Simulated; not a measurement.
# Si, PBE: a self-consistent calculation at fixed positions

Program: an electronic-structure code (development build), plane waves with its own PAW datasets. The system is an isolated atom, molecule or cluster in a periodic box.

## Input

Lengths are in Å, energies in eV and positions fractional. Keys for the starting density, mixing and convergence are left out.

```yaml
crystal:
  lattice:
    - [10.503704, 0.0, 0.0]
    - [0.0, 10.375836, 0.0]
    - [0.0, 0.0, 9.260055]
  atoms:
    - { symbol: Si, position: [0.717778, 0.982671, 0.595857] }
kpoints:
  mp_grid: { grid: [1, 1, 1], shift: [0.0, 0.0, 0.0] }
magnetization:
  spin_polarized: false
scf:
  occupations: { method: fermi_dirac }
  lower_state_search: "off"
hamiltonian:
  pseudopotentials: { kind: paw }
  xc: pbe
basis:
  ecutwfc: 420
```

## Result

- Free energy: -630.7756 eV per cell, -630.7756 eV per atom (its zero depends on the PAW datasets)
- Energy extrapolated to zero smearing: -630.5846 eV per cell
- Valence electrons: 4
- k-points at the start of the run: 1
- Spin: not polarised

Electrons near each atom are the smooth valence density's integral over a sphere (radii in Å: Si 1.40). The spheres may overlap, only waves up to 11 Å⁻¹ are summed, and the values aren't ionic charges.

| Atom | Electrons |
|---|---|
| Si 1 | 2.54 |

Long-wave Fourier components of the smooth valence density, as its integral over the cell times exp(-iG·r), in electrons:

| h k l | d, Å | Re | Im |
|---|---|---|---|
| 1 0 0 | 10.504 | -0.71 | 3.47 |
| 0 1 0 | 10.376 | 3.51 | 0.38 |
| 0 0 1 | 9.260 | -2.82 | 1.94 |
| 1 1 0 | 7.382 | -0.96 | 2.98 |
| 1 -1 0 | 7.382 | -0.29 | 3.11 |
| 1 0 1 | 6.946 | -1.18 | -2.80 |
| 1 0 -1 | 6.946 | 2.19 | -2.10 |
| 0 1 1 | 6.909 | -2.67 | 1.43 |
| 0 1 -1 | 6.909 | -2.29 | -1.98 |
| 1 1 1 | 5.772 | -0.77 | -2.58 |
| 1 1 -1 | 5.772 | 2.13 | -1.64 |
| 1 -1 1 | 5.772 | -1.31 | -2.35 |
| 1 -1 -1 | 5.772 | 1.73 | -2.07 |
| 2 0 0 | 5.252 | -2.28 | -0.98 |

This state isn't known to be the ground state.
